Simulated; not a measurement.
# Pb2F2Cl2, a composed functional: a self-consistent calculation at fixed positions

Program: an electronic-structure code (development build), plane waves with its own PAW datasets. The cell is strained, with displaced atoms. It was generated, and needn't be a real material.

## Input

Lengths are in Å, energies in eV and positions fractional. Keys for the starting density, mixing and convergence are left out.

```yaml
crystal:
  lattice:
    - [4.153281, 0.063872, 0.003075]
    - [0.063872, 4.288574, 0.023048]
    - [0.005421, 0.04063, 7.411925]
  atoms:
    - { symbol: Pb, position: [0.029833, 0.481064, 0.22335] }
    - { symbol: Pb, position: [0.538029, 0.005954, 0.782158] }
    - { symbol: F, position: [0.096708, 0.51563, 0.653674] }
    - { symbol: F, position: [0.517238, 0.98514, 0.333129] }
    - { symbol: Cl, position: [0.9974, 0.000844, 0.992619] }
    - { symbol: Cl, position: [0.519463, 0.489372, 0.009536] }
kpoints:
  mp_grid: { grid: [3, 3, 2], shift: [0, 0, 0] }
magnetization:
  spin_polarized: false
scf:
  occupations: { method: fermi_dirac }
hamiltonian:
  pseudopotentials: { kind: paw }
  xc:
    exchange: pbe
    correlation: pbe
    exx: { coeff: 0.355, omega: 0.304 }
basis:
  ecutwfc: 420
```

## Result

The hybrid ran on the mesh above. Its free energy and density were then corrected to a 4×4×3 mesh, by adding the change that a PBE run showed between the two meshes.

- Free energy: -27601.1522 eV per cell, -4600.1920 eV per atom (its zero depends on the PAW datasets)
- Valence electrons: 56
- k-points at the start of the run: 10
- Spin: not polarised

Electrons near each atom are the smooth valence density's integral over a sphere (radii in Å: Pb 1.40, F 0.96, Cl 1.28). The spheres may overlap, only waves up to 11 Å⁻¹ are summed, and the values aren't ionic charges.

| Atom | Electrons |
|---|---|
| Pb 1 | 11.79 |
| Pb 2 | 11.83 |
| F 3 | 6.67 |
| F 4 | 6.67 |
| Cl 5 | 6.43 |
| Cl 6 | 6.42 |

Long-wave Fourier components of the smooth valence density, as its integral over the cell times exp(-iG·r), in electrons:

| h k l | d, Å | Re | Im |
|---|---|---|---|
| 0 0 1 | 7.412 | 9.53 | -0.46 |
| 0 1 0 | 4.287 | 0.08 | -0.64 |
| 1 0 0 | 4.152 | -0.98 | -1.82 |
| 0 1 1 | 3.728 | 0.02 | 6.36 |
| 0 0 2 | 3.706 | -12.8 | 0.00 |
| 0 1 -1 | 3.694 | 1.48 | -8.70 |
| 1 0 1 | 3.624 | -0.17 | -4.50 |
| 1 0 -1 | 3.620 | 0.07 | 9.35 |
| 1 1 0 | 3.029 | -17.5 | 6.16 |
| 1 -1 0 | 2.938 | -17.6 | 6.91 |
| 0 1 2 | 2.819 | -0.79 | 15.8 |
| 1 1 1 | 2.812 | 4.75 | -0.15 |
| 1 1 -1 | 2.795 | 13.1 | -3.22 |
| 0 1 -2 | 2.789 | -0.52 | -14.9 |

This state isn't known to be the ground state.
